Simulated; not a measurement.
# KMgF3, Hartree-Fock: a self-consistent calculation at fixed positions

Program: an electronic-structure code (development build), plane waves with its own PAW datasets. The cell is strained, with displaced atoms. It was generated, and needn't be a real material.

## Input

Lengths are in Å, energies in eV and positions fractional. Keys for the starting density, mixing and convergence are left out.

```yaml
crystal:
  lattice:
    - [4.017467, 0.056419, -0.073414]
    - [0.056419, 3.983909, 0.006306]
    - [-0.073414, 0.006306, 4.120723]
  atoms:
    - { symbol: K, position: [0.525833, 0.501114, 0.512457] }
    - { symbol: Mg, position: [0.019952, 0.969546, 0.002254] }
    - { symbol: F, position: [0.503674, 0.008102, 0.995753] }
    - { symbol: F, position: [0.001199, 0.507067, 0.974342] }
    - { symbol: F, position: [0.992199, 0.977066, 0.496956] }
kpoints:
  mp_grid: { grid: [3, 3, 3], shift: [0, 0, 0] }
magnetization:
  spin_polarized: false
scf:
  occupations: { method: gaussian, width: 0.0318 }
hamiltonian:
  pseudopotentials: { kind: paw }
  xc: hf
basis:
  ecutwfc: 420
```

## Result

The hybrid ran on the mesh above. Its free energy and density were then corrected to a 5×5×5 mesh, by adding the change that a PBE run showed between the two meshes.

- Free energy: -5843.5621 eV per cell, -1168.7124 eV per atom (its zero depends on the PAW datasets)
- Valence electrons: 40
- k-points at the start of the run: 14
- Spin: not polarised

Electrons near each atom are the smooth valence density's integral over a sphere (radii in Å: K 1.40, Mg 1.40, F 0.96). The spheres may overlap, only waves up to 11 Å⁻¹ are summed, and the values aren't ionic charges.

| Atom | Electrons |
|---|---|
| K 1 | 7.83 |
| Mg 2 | 9.74 |
| F 3 | 6.87 |
| F 4 | 6.88 |
| F 5 | 6.86 |

Long-wave Fourier components of the smooth valence density, as its integral over the cell times exp(-iG·r), in electrons:

| h k l | d, Å | Re | Im |
|---|---|---|---|
| 0 0 1 | 4.119 | 7.83 | 1.46 |
| 1 0 0 | 4.014 | 7.89 | 0.44 |
| 0 1 0 | 3.983 | 7.66 | 2.41 |
| 1 0 -1 | 2.928 | 6.24 | -2.02 |
| 0 1 1 | 2.869 | 6.26 | -0.84 |
| 1 1 0 | 2.868 | 6.11 | 1.41 |
| 0 1 -1 | 2.857 | 6.25 | 1.79 |
| 1 0 1 | 2.824 | 5.98 | -1.66 |
| 1 -1 0 | 2.788 | 5.75 | -3.76 |
| 1 1 -1 | 2.380 | -11.8 | 1.55 |
| 1 -1 -1 | 2.339 | -11.9 | -0.49 |
| 1 1 1 | 2.329 | -11.4 | -0.03 |
| 1 -1 1 | 2.280 | -11.5 | -2.03 |
| 0 0 2 | 2.059 | 21.4 | 1.07 |

This state isn't known to be the ground state.
